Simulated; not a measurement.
# Pd, r2SCAN with spin-orbit coupling: a self-consistent calculation at fixed positions

Program: an electronic-structure code (development build), plane waves with its own PAW datasets. The cell is a known structure type with other elements put in, then strained and with its atoms displaced. It was generated, and needn't be a real material.

## Input

Lengths are in Å, energies in eV and positions fractional. Keys for the starting density, mixing and convergence are left out.

```yaml
crystal:
  lattice:
    - [0.002241, 1.94762, 1.908522]
    - [1.904688, -0.008186, 1.918949]
    - [1.935664, 1.989022, -0.039161]
  atoms:
    - { symbol: Pd, position: [0.11477, 0.027316, 0.948945], spin: 1, spin_axis: [0.69736, 0.71658, -0.01411] }
kpoints:
  mp_grid: { grid: [8, 8, 8], shift: [0.0, 0.0, 0.0] }
magnetization:
  noncollinear: true
  spin_orbit: true
scf:
  occupations: { method: cold, width: 0.0173 }
hamiltonian:
  pseudopotentials: { kind: paw_fr }
  xc: r2scan
basis:
  ecutwfc: 500
```

## Result

- Free energy: -6978.4470 eV per cell, -6978.4470 eV per atom (its zero depends on the PAW datasets)
- Energy extrapolated to zero smearing: -6978.4471 eV per cell
- Valence electrons: 18
- k-points at the start of the run: 260
- Spin: spinor wavefunctions
- Total spin moment of the cell: about (0.2, 0.2, 0.0) μB

Electrons near each atom are the smooth valence density's integral over a sphere (radii in Å: Pd 1.40). The spheres may overlap, only waves up to 11 Å⁻¹ are summed, and the values aren't ionic charges. The spin moments are the program's own, under a smooth weight round each atom that overlaps its neighbours', so an atom can show some of a neighbour's spin and they needn't add up to the total.

| Atom | Electrons | Spin moment (x, y, z), μB |
|---|---|---|
| Pd 1 | 17.40 | 0.18, 0.19, 0.00 |

Long-wave Fourier components of the smooth valence density, as its integral over the cell times exp(-iG·r), in electrons:

| h k l | d, Å | Re | Im |
|---|---|---|---|
| 0 0 1 | 2.284 | 8.42 | 2.80 |
| 0 1 0 | 2.236 | 8.51 | -1.48 |
| 1 1 1 | 2.224 | 7.22 | -4.65 |
| 1 0 0 | 2.221 | 6.44 | -5.66 |
| 1 0 1 | 1.972 | 6.68 | -2.83 |
| 1 1 0 | 1.933 | 4.41 | -5.48 |
| 0 1 1 | 1.919 | 6.88 | 1.03 |
| 0 1 -1 | 1.398 | 3.07 | -1.65 |
| 1 1 2 | 1.387 | 3.30 | -0.85 |
| 1 0 -1 | 1.372 | 1.66 | -2.84 |
| 1 -1 0 | 1.364 | 2.76 | -1.69 |
| 2 1 1 | 1.363 | 0.89 | -3.12 |
| 1 2 1 | 1.352 | 2.32 | -2.13 |
| 1 0 2 | 1.200 | 2.02 | -0.16 |

This state isn't known to be the ground state.
